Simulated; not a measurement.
# Gd2Cu2Ga6, PBE: a self-consistent calculation at fixed positions

Program: an electronic-structure code (development build), plane waves with its own PAW datasets. The cell matches entry 4344617 of the Crystallography Open Database, at 0.976 times its volume per atom.

## Input

Lengths are in Å, energies in eV and positions fractional. Keys for the starting density, mixing and convergence are left out.

```yaml
crystal:
  lattice:
    - [-2.04314019, 2.04314019, 5.2245163]
    - [4.08628037, -4.08628037, 10.4490326]
    - [2.04314019, 2.04314019, -5.2245163]
  atoms:
    - { symbol: Gd, position: [0.11609, 0.058045, 0.0] }
    - { symbol: Gd, position: [0.11609, 0.558045, 0.0] }
    - { symbol: Cu, position: [0.5141, 0.25705, 0.0] }
    - { symbol: Cu, position: [0.5141, 0.75705, 0.0] }
    - { symbol: Ga, position: [0.86627, 0.183135, 0.5] }
    - { symbol: Ga, position: [0.86627, 0.683135, 0.5] }
    - { symbol: Ga, position: [0.36627, 0.433135, 0.5] }
    - { symbol: Ga, position: [0.36627, 0.933135, 0.5] }
    - { symbol: Ga, position: [0.7359, 0.36795, 0.0] }
    - { symbol: Ga, position: [0.7359, 0.86795, 0.0] }
kpoints:
  mp_grid: { grid: [5, 3, 6], shift: [0.5, 0.0, 0.5] }
magnetization:
  spin_polarized: true
scf:
  occupations: { method: fermi_dirac }
hamiltonian:
  pseudopotentials: { kind: paw }
  xc: pbe
basis:
  ecutwfc: 420
```

## Result

- Free energy: -54617.1840 eV per cell, -5461.7184 eV per atom (its zero depends on the PAW datasets)
- Energy extrapolated to zero smearing: -54617.1194 eV per cell
- Valence electrons: 152
- k-points at the start of the run: 45
- Spin: collinear
- Total spin moment of the cell: about 14.0 μB

Electrons near each atom are the smooth valence density's integral over a sphere (radii in Å: Gd 1.40, Cu 1.40, Ga 1.40). The spheres may overlap, only waves up to 11 Å⁻¹ are summed, and the values aren't ionic charges. The spin moments are the program's own, from other spheres that don't overlap.

| Atom | Electrons | Spin moment, μB |
|---|---|---|
| Gd 1 | 15.77 | 6.95 |
| Gd 2 | 15.77 | 6.95 |
| Cu 3 | 18.81 | 0.01 |
| Cu 4 | 18.81 | 0.01 |
| Ga 5 | 12.25 | -0.01 |
| Ga 6 | 12.25 | -0.01 |
| Ga 7 | 12.25 | -0.01 |
| Ga 8 | 12.25 | -0.01 |
| Ga 9 | 12.49 | -0.01 |
| Ga 10 | 12.49 | -0.01 |

Long-wave Fourier components of the smooth valence density, as its integral over the cell times exp(-iG·r), in electrons:

| h k l | d, Å | Re | Im |
|---|---|---|---|
| 1 2 -1 | 5.224 | 10.0 | 5.89 |
| 1 0 0 | 3.806 | -15.2 | 6.68 |
| 0 2 -1 | 3.806 | -15.2 | 6.68 |
| 1 0 -1 | 3.806 | -15.2 | 6.69 |
| 0 2 0 | 3.806 | -15.2 | 6.68 |
| 0 0 1 | 2.889 | 30.7 | 0.00 |
| 1 -2 0 | 2.889 | 30.7 | 0.00 |
| 2 2 -1 | 2.651 | -32.7 | -24.2 |
| 1 4 -2 | 2.651 | -32.7 | -24.2 |
| 2 2 -2 | 2.651 | -32.7 | -24.2 |
| 1 4 -1 | 2.651 | -32.7 | -24.2 |
| 2 4 -2 | 2.612 | -9.20 | -15.0 |
| 1 2 -2 | 2.529 | 15.6 | -57.6 |
| 2 0 -1 | 2.529 | 15.6 | -57.6 |

This state isn't known to be the ground state.
